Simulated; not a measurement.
# Sr2F4H8, PBE: a self-consistent calculation at fixed positions

Program: an electronic-structure code (development build), plane waves with its own PAW datasets. The cell is a known structure type with other elements put in, then strained and with its atoms displaced. It was generated, and needn't be a real material.

## Input

Lengths are in Å, energies in eV and positions fractional. Keys for the starting density, mixing and convergence are left out.

```yaml
crystal:
  lattice:
    - [-0.001859, 5.531736, 0.056495]
    - [5.743651, -0.001859, 0.007203]
    - [2.863688, 2.708403, -5.61463]
  atoms:
    - { symbol: Sr, position: [0.000842, 0.994803, 0.987199] }
    - { symbol: Sr, position: [0.7504, 0.281812, 0.506858] }
    - { symbol: F, position: [0.257197, 0.221335, 0.533223] }
    - { symbol: F, position: [0.014982, 0.471442, 0.004096] }
    - { symbol: F, position: [0.500686, 0.022195, 0.982488] }
    - { symbol: F, position: [0.771083, 0.74414, 0.47735] }
    - { symbol: H, position: [0.848686, 0.706855, 0.612029] }
    - { symbol: H, position: [0.435529, 0.782156, 0.102676] }
    - { symbol: H, position: [0.525453, 0.696457, 0.595653] }
    - { symbol: H, position: [0.429783, 0.101328, 0.107467] }
    - { symbol: H, position: [0.890755, 0.551745, 0.907899] }
    - { symbol: H, position: [0.300002, 0.136496, 0.413568] }
    - { symbol: H, position: [0.210769, 0.560491, 0.928725] }
    - { symbol: H, position: [0.299532, 0.460766, 0.396944] }
kpoints:
  mp_grid: { grid: [4, 4, 3], shift: [0.5, 0.0, 0.0] }
magnetization:
  spin_polarized: false
scf:
  occupations: { method: cold, width: 0.015 }
  lower_state_search: "off"
hamiltonian:
  pseudopotentials: { kind: paw }
  xc: pbe
basis:
  ecutwfc: 420
```

## Result

- Free energy: -10438.1989 eV per cell, -745.5856 eV per atom (its zero depends on the PAW datasets)
- Energy extrapolated to zero smearing: -10438.1989 eV per cell
- Valence electrons: 56
- k-points at the start of the run: 24
- Spin: not polarised

Electrons near each atom are the smooth valence density's integral over a sphere (radii in Å: Sr 1.40, F 0.96, H 0.66). The spheres may overlap, only waves up to 11 Å⁻¹ are summed, and the values aren't ionic charges.

| Atom | Electrons |
|---|---|
| Sr 1 | 8.00 |
| Sr 2 | 7.98 |
| F 3 | 6.82 |
| F 4 | 6.88 |
| F 5 | 6.81 |
| F 6 | 6.80 |
| H 7 | 0.71 |
| H 8 | 0.57 |
| H 9 | 0.59 |
| H 10 | 0.77 |
| H 11 | 0.73 |
| H 12 | 0.77 |
| H 13 | 0.86 |
| H 14 | 0.57 |

Long-wave Fourier components of the smooth valence density, as its integral over the cell times exp(-iG·r), in electrons:

| h k l | d, Å | Re | Im |
|---|---|---|---|
| 0 0 1 | 5.646 | 0.14 | 1.76 |
| 0 1 0 | 5.125 | 5.07 | -6.77 |
| 0 1 1 | 5.114 | 8.38 | 5.33 |
| 1 0 0 | 5.007 | 5.82 | 4.52 |
| 1 0 1 | 4.928 | 6.56 | -6.53 |
| 1 -1 0 | 3.985 | 0.26 | -2.89 |
| 1 1 1 | 3.983 | 0.26 | 1.75 |
| 1 1 0 | 3.280 | -13.8 | -0.96 |
| 1 -1 -1 | 3.276 | -14.0 | 3.38 |
| 1 -1 1 | 3.236 | -13.1 | 3.77 |
| 1 1 2 | 3.230 | -14.0 | -0.72 |
| 0 1 -1 | 3.152 | 4.04 | 2.77 |
| 0 1 2 | 3.144 | 1.37 | -5.15 |
| 1 0 -1 | 3.141 | 4.26 | -5.91 |

This state isn't known to be the ground state.
